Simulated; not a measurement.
# Ca2H2Br2, r2SCAN: a self-consistent calculation at fixed positions

Program: an electronic-structure code (development build), plane waves with its own PAW datasets. The cell matches entry 9009166 of the Crystallography Open Database, at 1.036 times its volume per atom.

## Input

Lengths are in Å, energies in eV and positions fractional. Keys for the starting density, mixing and convergence are left out.

```yaml
crystal:
  lattice:
    - [3.904118, 0.0, 0.0]
    - [0.0, 3.904118, 0.0]
    - [0.0, 0.0, 8.005566]
  atoms:
    - { symbol: Ca, position: [0.0, 0.5, 0.14] }
    - { symbol: Ca, position: [0.5, 0.0, 0.86] }
    - { symbol: H, position: [0.0, 0.0, 0.0] }
    - { symbol: H, position: [0.5, 0.5, 0.0] }
    - { symbol: Br, position: [0.0, 0.5, 0.67] }
    - { symbol: Br, position: [0.5, 0.0, 0.33] }
kpoints:
  mp_grid: { grid: [5, 5, 3], shift: [0.0, 0.0, 0.5] }
magnetization:
  spin_polarized: false
scf:
  occupations: { method: gaussian, width: 0.0132 }
  lower_state_search: "off"
hamiltonian:
  pseudopotentials: { kind: paw }
  xc: r2scan
basis:
  ecutwfc: 500
```

## Result

- Free energy: -9269.9161 eV per cell, -1544.9860 eV per atom (its zero depends on the PAW datasets)
- Energy extrapolated to zero smearing: -9269.9161 eV per cell
- Valence electrons: 36
- k-points at the start of the run: 12
- Spin: not polarised

Electrons near each atom are the smooth valence density's integral over a sphere (radii in Å: Ca 1.40, H 0.66, Br 1.40). The spheres may overlap, only waves up to 11 Å⁻¹ are summed, and the values aren't ionic charges.

| Atom | Electrons |
|---|---|
| Ca 1 | 8.39 |
| Ca 2 | 8.39 |
| H 3 | 0.70 |
| H 4 | 0.70 |
| Br 5 | 6.11 |
| Br 6 | 6.11 |

Long-wave Fourier components of the smooth valence density, as its integral over the cell times exp(-iG·r), in electrons:

| h k l | d, Å | Re | Im |
|---|---|---|---|
| 0 0 1 | 8.006 | 7.29 | 0.00 |
| 0 0 2 | 4.003 | -5.28 | 0.00 |
| 0 1 1 | 3.509 | 0.00 | 3.07 |
| 0 1 -1 | 3.509 | 0.00 | -3.07 |
| 1 0 1 | 3.509 | 0.00 | -3.07 |
| 1 0 -1 | 3.509 | 0.00 | 3.07 |
| 0 1 2 | 2.795 | 0.00 | 14.6 |
| 0 1 -2 | 2.795 | 0.00 | -14.6 |
| 1 0 2 | 2.795 | 0.00 | -14.6 |
| 1 0 -2 | 2.795 | 0.00 | 14.6 |
| 1 1 0 | 2.761 | -13.6 | 0.00 |
| 1 -1 0 | 2.761 | -13.6 | 0.00 |
| 0 0 3 | 2.668 | -3.02 | 0.00 |
| 1 1 1 | 2.610 | -2.85 | 0.00 |

This state isn't known to be the ground state.
